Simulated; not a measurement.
# Dy2B4C4, r2SCAN: a self-consistent calculation at fixed positions

Program: an electronic-structure code (development build), plane waves with its own PAW datasets. The cell is a known structure type with other elements put in, then strained and with its atoms displaced. It was generated, and needn't be a real material.

## Input

Lengths are in Å, energies in eV and positions fractional. Keys for the starting density, mixing and convergence are left out.

```yaml
crystal:
  lattice:
    - [5.309042, -0.013341, -0.001731]
    - [-0.013341, 5.327251, 0.001886]
    - [-0.001121, 0.001222, 3.460785]
  atoms:
    - { symbol: Dy, position: [0.996201, 0.991691, 0.99949], spin: 5.0 }
    - { symbol: Dy, position: [0.503634, 0.509061, 0.018286], spin: 5.0 }
    - { symbol: B, position: [0.362582, 0.85491, 0.496038] }
    - { symbol: B, position: [0.140441, 0.359694, 0.50459] }
    - { symbol: B, position: [0.633401, 0.126077, 0.501175] }
    - { symbol: B, position: [0.868266, 0.633395, 0.522326] }
    - { symbol: C, position: [0.155041, 0.661264, 0.511067] }
    - { symbol: C, position: [0.341381, 0.172622, 0.514374] }
    - { symbol: C, position: [0.83512, 0.341154, 0.506019] }
    - { symbol: C, position: [0.662633, 0.840882, 0.48466] }
kpoints:
  mp_grid: { grid: [4, 4, 5], shift: [0.5, 0.5, 0.5] }
magnetization:
  spin_polarized: true
scf:
  occupations: { method: gaussian, width: 0.0197 }
hamiltonian:
  pseudopotentials: { kind: paw }
  xc: r2scan
basis:
  ecutwfc: 500
```

## Result

- Free energy: -22874.1886 eV per cell, -2287.4189 eV per atom (its zero depends on the PAW datasets)
- Energy extrapolated to zero smearing: -22874.1878 eV per cell
- Valence electrons: 68
- k-points at the start of the run: 40
- Spin: collinear
- Total spin moment of the cell: about 9.4 μB

Electrons near each atom are the smooth valence density's integral over a sphere (radii in Å: Dy 1.40, B 1.15, C 1.06). The spheres may overlap, only waves up to 11 Å⁻¹ are summed, and the values aren't ionic charges. The spin moments are the program's own, from other spheres that don't overlap.

| Atom | Electrons | Spin moment, μB |
|---|---|---|
| Dy 1 | 17.96 | 4.71 |
| Dy 2 | 17.97 | 4.72 |
| B 3 | 3.78 | -0.01 |
| B 4 | 3.92 | 0.00 |
| B 5 | 3.94 | -0.01 |
| B 6 | 3.98 | -0.01 |
| C 7 | 4.45 | 0.00 |
| C 8 | 4.38 | 0.00 |
| C 9 | 4.34 | 0.00 |
| C 10 | 4.42 | 0.00 |

Long-wave Fourier components of the smooth valence density, as its integral over the cell times exp(-iG·r), in electrons:

| h k l | d, Å | Re | Im |
|---|---|---|---|
| 0 1 0 | 5.327 | -0.20 | 1.82 |
| 1 0 0 | 5.309 | 0.01 | 0.83 |
| 1 -1 0 | 3.770 | 22.7 | 0.07 |
| 1 1 0 | 3.751 | 22.3 | 0.38 |
| 0 0 1 | 3.461 | 9.98 | -1.02 |
| 0 1 1 | 2.903 | 0.55 | 2.51 |
| 0 1 -1 | 2.901 | -0.09 | 0.23 |
| 1 0 -1 | 2.900 | -0.26 | -1.22 |
| 1 0 1 | 2.898 | 0.40 | 2.32 |
| 0 2 0 | 2.664 | 18.0 | 0.04 |
| 2 0 0 | 2.655 | 18.3 | -0.03 |
| 1 -1 -1 | 2.551 | 25.5 | 1.47 |
| 1 -1 1 | 2.548 | 26.5 | -1.34 |
| 1 1 1 | 2.544 | 25.8 | -1.66 |

This state isn't known to be the ground state. An open f shell has many self-consistent states, and a run often ends in a higher one.
